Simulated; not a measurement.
# Sb2Na6, r2SCAN: a self-consistent calculation at fixed positions

Program: an electronic-structure code (development build), plane waves with its own PAW datasets. The cell is a known structure type with other elements put in, at an estimated volume. It was generated, and needn't be a real material.

## Input

Lengths are in Å, energies in eV and positions fractional. Keys for the starting density, mixing and convergence are left out.

```yaml
crystal:
  lattice:
    - [5.052202, 0.0, 0.0]
    - [-2.526101, 4.375337, 0.0]
    - [0.0, 0.0, 8.826323]
  atoms:
    - { symbol: Sb, position: [0.3333, 0.6667, 0.25] }
    - { symbol: Sb, position: [0.6666, 0.3333, 0.75] }
    - { symbol: Na, position: [0.0, 0.0, 0.25] }
    - { symbol: Na, position: [0.0, 0.0, 0.75] }
    - { symbol: Na, position: [0.3333, 0.6667, 0.5833] }
    - { symbol: Na, position: [0.6666, 0.3333, 0.0833] }
    - { symbol: Na, position: [0.3333, 0.6667, 0.9167] }
    - { symbol: Na, position: [0.6667, 0.3334, 0.4167] }
kpoints:
  mp_grid: { grid: [4, 4, 2], shift: [0.0, 0.0, 0.5] }
magnetization:
  spin_polarized: false
scf:
  occupations: { method: fermi_dirac }
  lower_state_search: "off"
hamiltonian:
  pseudopotentials: { kind: paw }
  xc: r2scan
basis:
  ecutwfc: 500
```

## Result

- Free energy: -21933.9595 eV per cell, -2741.7449 eV per atom (its zero depends on the PAW datasets)
- Energy extrapolated to zero smearing: -21933.9594 eV per cell
- Valence electrons: 84
- k-points at the start of the run: 16
- Spin: not polarised

Electrons near each atom are the smooth valence density's integral over a sphere (radii in Å: Sb 1.40, Na 1.40). The spheres may overlap, only waves up to 11 Å⁻¹ are summed, and the values aren't ionic charges.

| Atom | Electrons |
|---|---|
| Sb 1 | 13.29 |
| Sb 2 | 13.29 |
| Na 3 | 8.39 |
| Na 4 | 8.39 |
| Na 5 | 8.33 |
| Na 6 | 8.33 |
| Na 7 | 8.33 |
| Na 8 | 8.33 |

Long-wave Fourier components of the smooth valence density, as its integral over the cell times exp(-iG·r), in electrons:

| h k l | d, Å | Re | Im |
|---|---|---|---|
| 0 0 2 | 4.413 | -23.5 | 0.00 |
| 0 1 0 | 4.375 | -11.7 | 0.00 |
| 1 0 0 | 4.375 | -11.7 | -0.01 |
| 1 -1 0 | 4.375 | -11.7 | -0.01 |
| 0 1 1 | 3.920 | 6.28 | 0.00 |
| 0 1 -1 | 3.920 | -6.28 | 0.00 |
| 1 0 1 | 3.920 | -6.28 | -0.01 |
| 1 0 -1 | 3.920 | 6.27 | 0.00 |
| 1 -1 1 | 3.920 | 6.28 | 0.00 |
| 1 -1 -1 | 3.920 | -6.28 | 0.00 |
| 0 1 2 | 3.107 | -11.2 | 0.00 |
| 0 1 -2 | 3.107 | -11.2 | 0.00 |
| 1 0 2 | 3.107 | -11.2 | 0.00 |
| 1 0 -2 | 3.107 | -11.2 | 0.00 |

This state isn't known to be the ground state.
